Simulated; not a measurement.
# Cu2As2Sr, PBE +U with spin-orbit coupling: a self-consistent calculation at fixed positions

Program: an electronic-structure code (development build), plane waves with its own PAW datasets. The cell is a known structure type with other elements put in, at an estimated volume. It was generated, and needn't be a real material.

## Input

Lengths are in Å, energies in eV and positions fractional. Keys for the starting density, mixing and convergence are left out.

```yaml
crystal:
  lattice:
    - [1.93651, 3.354132, 0.0]
    - [-1.93651, 3.354132, 0.0]
    - [0.0, -2.236088, 8.207898]
  atoms:
    - { symbol: Cu, position: [0.0, 0.0, 0.0], spin: 1, spin_axis: [0.0, -0.26285, 0.96484] }
    - { symbol: Cu, position: [0.5831, 0.5831, 0.7493], spin: 1, spin_axis: [0.0, -0.26285, 0.96484] }
    - { symbol: As, position: [0.3848, 0.3848, 0.1544] }
    - { symbol: As, position: [0.2, 0.2, 0.6] }
    - { symbol: Sr, position: [0.7918, 0.7918, 0.3754] }
kpoints:
  mp_grid: { grid: [5, 5, 3], shift: [0.5, 0.5, 0.0] }
magnetization:
  noncollinear: true
  spin_orbit: true
scf:
  occupations: { method: fermi_dirac }
hamiltonian:
  pseudopotentials: { kind: paw_fr }
  xc: pbe
  hubbard:
    projectors: all-electron-ortho-atomic
    sites: [{ species: Cu, l: d, u_eff: 2.6 }]
basis:
  ecutwfc: 420
```

## Result

- Free energy: -26507.5227 eV per cell, -5301.5045 eV per atom (its zero depends on the PAW datasets)
- Energy extrapolated to zero smearing: -26507.4571 eV per cell
- Valence electrons: 78
- k-points at the start of the run: 40
- Spin: spinor wavefunctions, with every site's spin moment under 0.01 μB

Electrons near each atom are the smooth valence density's integral over a sphere (radii in Å: Cu 1.40, As 1.40, Sr 1.40). The spheres may overlap, only waves up to 11 Å⁻¹ are summed, and the values aren't ionic charges.

| Atom | Electrons |
|---|---|
| Cu 1 | 18.23 |
| Cu 2 | 18.25 |
| As 3 | 14.09 |
| As 4 | 14.09 |
| Sr 5 | 8.26 |

Eigenvalues of the Hubbard occupation matrices (spin and orbital together):

- Cu 1 3d: 0.96 0.96 0.96 0.96 0.99 0.99 0.99 0.99 0.99 0.99
- Cu 2 3d: 0.96 0.96 0.96 0.96 0.99 0.99 0.99 0.99 0.99 0.99

Long-wave Fourier components of the smooth valence density, as its integral over the cell times exp(-iG·r), in electrons:

| h k l | d, Å | Re | Im |
|---|---|---|---|
| 0 0 1 | 8.208 | 8.50 | 8.70 |
| 0 0 2 | 4.104 | -0.59 | -16.4 |
| 0 1 0 | 3.323 | -1.36 | -4.74 |
| 1 0 0 | 3.323 | -1.36 | -4.74 |
| 1 1 -1 | 3.323 | -1.36 | 4.76 |
| 0 1 -1 | 3.236 | 11.0 | 6.18 |
| 1 0 -1 | 3.236 | 11.0 | 6.18 |
| 1 1 0 | 3.236 | 11.0 | -6.18 |
| 0 1 1 | 2.945 | 2.99 | -4.62 |
| 1 0 1 | 2.945 | 2.99 | -4.62 |
| 1 1 -2 | 2.945 | 2.98 | 4.61 |
| 0 1 -2 | 2.772 | 48.0 | -12.5 |
| 1 0 -2 | 2.772 | 48.0 | -12.5 |
| 1 1 1 | 2.772 | 48.0 | 12.5 |

This state isn't known to be the ground state.
